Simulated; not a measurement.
# Cu2Ag2S2, r2SCANh: a self-consistent calculation at fixed positions

Program: an electronic-structure code (development build), plane waves with its own PAW datasets. The cell is a known structure type with other elements put in, then strained and with its atoms displaced. It was generated, and needn't be a real material.

## Input

Lengths are in Å, energies in eV and positions fractional. Keys for the starting density, mixing and convergence are left out.

```yaml
crystal:
  lattice:
    - [3.979496, 0.009246, -0.066493]
    - [0.009167, 3.985736, -0.008537]
    - [-0.102209, -0.013235, 6.234772]
  atoms:
    - { symbol: Cu, position: [0.24202, 0.740422, 0.116169] }
    - { symbol: Cu, position: [0.756038, 0.234829, 0.915498] }
    - { symbol: Ag, position: [0.220808, 0.217772, 0.443689] }
    - { symbol: Ag, position: [0.746861, 0.728725, 0.553601] }
    - { symbol: S, position: [0.230229, 0.24299, 0.87702] }
    - { symbol: S, position: [0.687968, 0.762044, 0.109611] }
kpoints:
  mp_grid: { grid: [3, 3, 2], shift: [0, 0, 0] }
magnetization:
  spin_polarized: false
scf:
  occupations: { method: gaussian, width: 0.1315 }
hamiltonian:
  pseudopotentials: { kind: paw }
  xc: r2scanh
basis:
  ecutwfc: 500
```

## Result

The hybrid ran on the mesh above. Its free energy and density were then corrected to a 5×5×3 mesh, by adding the change that an r2SCAN run showed between the two meshes.

- Free energy: -30276.2809 eV per cell, -5046.0468 eV per atom (its zero depends on the PAW datasets)
- Valence electrons: 88
- k-points at the start of the run: 10
- Spin: not polarised

Electrons near each atom are the smooth valence density's integral over a sphere (radii in Å: Cu 1.40, Ag 1.40, S 1.32). The spheres may overlap, only waves up to 11 Å⁻¹ are summed, and the values aren't ionic charges.

| Atom | Electrons |
|---|---|
| Cu 1 | 19.46 |
| Cu 2 | 19.44 |
| Ag 3 | 17.94 |
| Ag 4 | 17.89 |
| S 5 | 5.91 |
| S 6 | 6.27 |

Long-wave Fourier components of the smooth valence density, as the integral over the cell of the density times exp(-iG·r), in electrons:

| h k l | d, Å | Re | Im |
|---|---|---|---|
| 0 0 1 | 6.232 | 3.68 | -2.78 |
| 0 1 0 | 3.986 | 2.04 | 0.21 |
| 1 0 0 | 3.978 | 2.87 | 0.00 |
| 1 0 -1 | 3.405 | 21.3 | 1.61 |
| 0 1 -1 | 3.364 | -13.0 | -1.56 |
| 0 1 1 | 3.351 | 13.0 | -2.08 |
| 1 0 1 | 3.304 | -24.5 | 1.43 |
| 0 0 2 | 3.116 | 29.4 | -1.35 |
| 1 1 0 | 2.822 | 0.58 | -5.20 |
| 1 -1 0 | 2.809 | 0.21 | 1.73 |
| 1 1 -1 | 2.597 | 39.7 | 8.99 |
| 1 -1 -1 | 2.581 | -39.9 | 1.64 |
| 1 1 1 | 2.546 | 38.3 | 4.22 |
| 1 -1 1 | 2.542 | -39.5 | 6.09 |

This state isn't known to be the ground state.
